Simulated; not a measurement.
# Mg2Sb2Sr, HSE06: a self-consistent calculation at fixed positions

Program: an electronic-structure code (development build), plane waves with its own PAW datasets. The cell is a known structure type with other elements put in, then strained and with its atoms displaced. It was generated, and needn't be a real material.

## Input

Lengths are in Å, energies in eV and positions fractional. Keys for the starting density, mixing and convergence are left out.

```yaml
crystal:
  lattice:
    - [2.405715, 4.141234, 0.125692]
    - [-2.42422, 4.151918, 0.001838]
    - [0.210317, 0.125031, 7.974518]
  atoms:
    - { symbol: Mg, position: [0.294056, 0.283837, 0.603011] }
    - { symbol: Mg, position: [0.657158, 0.608512, 0.362933] }
    - { symbol: Sb, position: [0.386872, 0.319524, 0.270727] }
    - { symbol: Sb, position: [0.724784, 0.657984, 0.745239] }
    - { symbol: Sr, position: [0.005249, 0.983573, 0.032279] }
kpoints:
  mp_grid: { grid: [3, 3, 1], shift: [0, 0, 0] }
magnetization:
  spin_polarized: false
scf:
  occupations: { method: fermi_dirac }
hamiltonian:
  pseudopotentials: { kind: paw }
  xc: hse06
basis:
  ecutwfc: 420
```

## Result

The hybrid ran on the mesh above. Its free energy and density were then corrected to a 4×4×3 mesh, by adding the change that a PBE run showed between the two meshes.

- Free energy: -20375.5564 eV per cell, -4075.1113 eV per atom (its zero depends on the PAW datasets)
- Valence electrons: 60
- k-points at the start of the run: 5
- Spin: not polarised

Electrons near each atom are the smooth valence density's integral over a sphere (radii in Å: Mg 1.40, Sb 1.40, Sr 1.40). The spheres may overlap, only waves up to 11 Å⁻¹ are summed, and the values aren't ionic charges.

| Atom | Electrons |
|---|---|
| Mg 1 | 8.94 |
| Mg 2 | 8.94 |
| Sb 3 | 13.38 |
| Sb 4 | 13.21 |
| Sr 5 | 7.97 |

Long-wave Fourier components of the smooth valence density, as its integral over the cell times exp(-iG·r), in electrons:

| h k l | d, Å | Re | Im |
|---|---|---|---|
| 0 0 1 | 7.964 | -7.24 | -2.92 |
| 0 1 0 | 4.180 | -12.6 | -2.91 |
| 1 0 0 | 4.160 | -10.6 | 2.58 |
| 1 1 0 | 4.145 | -12.9 | -0.38 |
| 0 0 2 | 3.982 | -15.0 | -0.05 |
| 1 0 1 | 3.782 | 3.16 | 9.26 |
| 0 1 -1 | 3.747 | 21.6 | 3.31 |
| 1 1 1 | 3.725 | 21.3 | -8.26 |
| 0 1 1 | 3.657 | 1.59 | 5.44 |
| 1 1 -1 | 3.631 | 2.92 | 10.8 |
| 1 0 -1 | 3.599 | 18.4 | -4.89 |
| 1 0 2 | 2.968 | 1.74 | -11.5 |
| 0 1 -2 | 2.926 | 21.0 | 4.72 |
| 1 1 2 | 2.917 | 18.7 | 3.22 |

This state isn't known to be the ground state.
